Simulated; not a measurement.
# I6Pb3, PBE: a self-consistent calculation at fixed positions

Program: an electronic-structure code (development build), plane waves with its own PAW datasets. The cell is a crystal's, with a point defect. It was generated, and needn't be a real material.

## Input

Lengths are in Å, energies in eV and positions fractional. Keys for the starting density, mixing and convergence are left out.

```yaml
crystal:
  lattice:
    - [4.620952, 0.024288, -0.020098]
    - [-2.289443, 4.142622, 0.154975]
    - [-0.092341, 0.768865, 21.403437]
  atoms:
    - { symbol: I, position: [0.990939, 0.024817, 0.993905] }
    - { symbol: Pb, position: [0.018773, 0.009718, 0.332653] }
    - { symbol: Pb, position: [0.691679, 0.344676, 0.664805] }
    - { symbol: I, position: [0.992554, 0.013452, 0.577533] }
    - { symbol: I, position: [0.322231, 0.658575, 0.082212] }
    - { symbol: I, position: [0.652117, 0.322963, 0.915042] }
    - { symbol: Pb, position: [0.316595, 0.669172, 0.752584] }
    - { symbol: I, position: [0.699653, 0.350254, 0.242119] }
    - { symbol: I, position: [0.341719, 0.655483, 0.426875] }
kpoints:
  mp_grid: { grid: [5, 4, 1], shift: [0.0, 0.0, 0.0] }
magnetization:
  spin_polarized: false
scf:
  occupations: { method: fermi_dirac }
  lower_state_search: "off"
hamiltonian:
  pseudopotentials: { kind: paw }
  xc: pbe
basis:
  ecutwfc: 420
```

## Result

- Free energy: -80796.7189 eV per cell, -8977.4132 eV per atom (its zero depends on the PAW datasets)
- Energy extrapolated to zero smearing: -80796.5786 eV per cell
- Valence electrons: 144
- k-points at the start of the run: 11
- Spin: not polarised

Electrons near each atom are the smooth valence density's integral over a sphere (radii in Å: I 1.40, Pb 1.40). The spheres may overlap, only waves up to 11 Å⁻¹ are summed, and the values aren't ionic charges.

| Atom | Electrons |
|---|---|
| I 1 | 14.91 |
| Pb 2 | 11.77 |
| Pb 3 | 11.88 |
| I 4 | 15.03 |
| I 5 | 14.98 |
| I 6 | 14.98 |
| Pb 7 | 11.87 |
| I 8 | 15.04 |
| I 9 | 15.05 |

Long-wave Fourier components of the smooth valence density, as its integral over the cell times exp(-iG·r), in electrons:

| h k l | d, Å | Re | Im |
|---|---|---|---|
| 0 0 1 | 21.363 | 3.14 | -1.82 |
| 0 0 2 | 10.681 | 8.98 | -0.45 |
| 0 0 3 | 7.121 | 31.7 | 5.36 |
| 0 0 4 | 5.341 | 4.25 | 3.96 |
| 0 0 5 | 4.273 | 2.89 | -2.93 |
| 0 1 0 | 4.147 | -2.47 | -3.55 |
| 0 1 1 | 4.126 | -1.70 | -7.03 |
| 1 0 0 | 4.055 | 3.60 | 0.72 |
| 1 -1 0 | 4.018 | -1.86 | 4.61 |
| 0 1 -1 | 4.018 | -9.37 | -6.70 |
| 1 0 1 | 4.003 | -10.3 | 2.42 |
| 1 -1 -1 | 3.979 | -11.0 | -2.71 |
| 1 0 -1 | 3.965 | -2.93 | 7.59 |
| 0 1 2 | 3.961 | 20.3 | 8.91 |

This state isn't known to be the ground state.
